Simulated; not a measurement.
# S6PdNb2, r2SCAN: a self-consistent calculation at fixed positions

Program: an electronic-structure code (development build), plane waves with its own PAW datasets. The cell is a known structure type with other elements put in, then strained and with its atoms displaced. It was generated, and needn't be a real material.

## Input

Lengths are in Å, energies in eV and positions fractional. Keys for the starting density, mixing and convergence are left out.

```yaml
crystal:
  lattice:
    - [0.076541, 3.258912, 0.004214]
    - [6.039665, -1.49159, -0.088745]
    - [-1.451463, 1.581095, -9.00473]
  atoms:
    - { symbol: S, position: [0.010834, 0.801784, 0.758894] }
    - { symbol: S, position: [0.964995, 0.185493, 0.253475] }
    - { symbol: Pd, position: [0.982106, 0.003634, 0.001669] }
    - { symbol: S, position: [0.794336, 0.693013, 0.127522] }
    - { symbol: S, position: [0.224646, 0.338114, 0.88648] }
    - { symbol: Nb, position: [0.315804, 0.93858, 0.279566] }
    - { symbol: Nb, position: [0.661527, 0.081792, 0.718577] }
    - { symbol: S, position: [0.311561, 0.218049, 0.545663] }
    - { symbol: S, position: [0.668927, 0.760624, 0.462051] }
kpoints:
  mp_grid: { grid: [6, 3, 2], shift: [0.0, 0.5, 0.0] }
magnetization:
  spin_polarized: false
scf:
  occupations: { method: fermi_dirac }
  lower_state_search: "off"
hamiltonian:
  pseudopotentials: { kind: paw }
  xc: r2scan
total_charge: -2
basis:
  ecutwfc: 500
```

## Result

- Free energy: -21536.3145 eV per cell, -2392.9238 eV per atom (its zero depends on the PAW datasets)
- Energy extrapolated to zero smearing: -21536.2592 eV per cell
- Valence electrons: 82
- k-points at the start of the run: 20
- Spin: not polarised

Electrons near each atom are the smooth valence density's integral over a sphere (radii in Å: S 1.32, Pd 1.40, Nb 1.40). The spheres may overlap, only waves up to 11 Å⁻¹ are summed, and the values aren't ionic charges.

| Atom | Electrons |
|---|---|
| S 1 | 5.60 |
| S 2 | 5.86 |
| Pd 3 | 17.61 |
| S 4 | 5.55 |
| S 5 | 5.44 |
| Nb 6 | 11.79 |
| Nb 7 | 11.53 |
| S 8 | 5.50 |
| S 9 | 5.37 |

Long-wave Fourier components of the smooth valence density, as its integral over the cell times exp(-iG·r), in electrons:

| h k l | d, Å | Re | Im |
|---|---|---|---|
| 0 0 1 | 9.027 | 10.0 | -0.31 |
| 0 1 0 | 6.006 | 35.7 | -0.92 |
| 0 1 -1 | 5.384 | -0.34 | 1.48 |
| 0 1 1 | 4.689 | 15.5 | -1.15 |
| 0 0 2 | 4.514 | -3.37 | -0.23 |
| 0 1 -2 | 3.898 | -2.42 | 1.17 |
| 0 1 2 | 3.375 | -2.04 | -0.74 |
| 1 0 0 | 3.154 | 9.77 | 1.04 |
| 1 0 1 | 3.108 | 10.1 | 0.06 |
| 1 -1 1 | 3.081 | 8.32 | 0.73 |
| 1 -1 0 | 3.045 | 10.7 | 0.25 |
| 0 0 3 | 3.009 | 11.6 | 0.58 |
| 0 2 0 | 3.003 | 7.92 | -1.93 |
| 0 2 -1 | 2.986 | 8.16 | 2.25 |

This state isn't known to be the ground state.
